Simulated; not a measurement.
# Pt2Cr4Te8, r2SCAN: a self-consistent calculation at fixed positions

Program: an electronic-structure code (development build), plane waves with its own PAW datasets. The cell is a known structure type with other elements put in, then strained and with its atoms displaced. It was generated, and needn't be a real material.

## Input

Lengths are in Å, energies in eV and positions fractional. Keys for the starting density, mixing and convergence are left out.

```yaml
crystal:
  lattice:
    - [0.022065, 5.677726, 5.674472]
    - [5.715382, -0.018966, 5.715503]
    - [5.646001, 5.649376, 0.050415]
  atoms:
    - { symbol: Pt, position: [0.132915, 0.125414, 0.119111] }
    - { symbol: Pt, position: [0.860924, 0.880885, 0.869811] }
    - { symbol: Cr, position: [0.4997, 0.495936, 0.500987] }
    - { symbol: Cr, position: [0.992066, 0.507329, 0.500111] }
    - { symbol: Cr, position: [0.502455, 0.482926, 0.021344] }
    - { symbol: Cr, position: [0.504296, 0.995454, 0.506852] }
    - { symbol: Te, position: [0.270264, 0.243499, 0.270655] }
    - { symbol: Te, position: [0.265477, 0.767595, 0.741905] }
    - { symbol: Te, position: [0.260563, 0.256943, 0.725728] }
    - { symbol: Te, position: [0.736195, 0.274401, 0.746471] }
    - { symbol: Te, position: [0.727135, 0.268864, 0.254482] }
    - { symbol: Te, position: [0.728888, 0.731211, 0.739215] }
    - { symbol: Te, position: [0.263115, 0.699437, 0.258967] }
    - { symbol: Te, position: [0.725849, 0.742909, 0.294458] }
kpoints:
  mp_grid: { grid: [3, 3, 3], shift: [0.5, 0.5, 0.5] }
magnetization:
  spin_polarized: false
scf:
  occupations: { method: methfessel_paxton, width: 0.2673 }
  lower_state_search: "off"
hamiltonian:
  pseudopotentials: { kind: paw }
  xc: r2scan
basis:
  ecutwfc: 500
```

## Result

- Free energy: -94559.4229 eV per cell, -6754.2445 eV per atom (its zero depends on the PAW datasets)
- Energy extrapolated to zero smearing: -94559.3992 eV per cell
- Valence electrons: 220
- k-points at the start of the run: 14
- Spin: not polarised

Electrons near each atom are the smooth valence density's integral over a sphere (radii in Å: Pt 1.40, Cr 1.40, Te 1.40). The spheres may overlap, only waves up to 11 Å⁻¹ are summed, and the values aren't ionic charges.

| Atom | Electrons |
|---|---|
| Pt 1 | 16.97 |
| Pt 2 | 16.95 |
| Cr 3 | 13.17 |
| Cr 4 | 13.23 |
| Cr 5 | 13.30 |
| Cr 6 | 13.32 |
| Te 7 | 14.15 |
| Te 8 | 14.10 |
| Te 9 | 14.17 |
| Te 10 | 14.15 |
| Te 11 | 14.17 |
| Te 12 | 14.19 |
| Te 13 | 14.17 |
| Te 14 | 14.15 |

Long-wave Fourier components of the smooth valence density, as its integral over the cell times exp(-iG·r), in electrons:

| h k l | d, Å | Re | Im |
|---|---|---|---|
| 0 1 0 | 6.598 | -11.0 | -1.80 |
| 1 1 1 | 6.569 | 15.9 | -1.72 |
| 1 0 0 | 6.534 | -16.6 | 1.32 |
| 0 0 1 | 6.491 | -13.6 | 0.21 |
| 1 0 1 | 5.673 | -1.29 | 1.71 |
| 1 1 0 | 5.669 | -1.57 | -2.11 |
| 0 1 1 | 5.669 | 0.01 | 1.70 |
| 1 2 1 | 4.041 | -29.3 | 10.8 |
| 1 -1 0 | 4.027 | 28.1 | -3.16 |
| 2 1 1 | 4.014 | -28.8 | -1.46 |
| 0 1 -1 | 4.006 | 28.5 | -9.07 |
| 1 1 2 | 3.993 | -29.1 | -3.73 |
| 1 0 -1 | 3.977 | 28.3 | -3.38 |
| 0 2 1 | 3.441 | -38.2 | 0.04 |

This state isn't known to be the ground state.
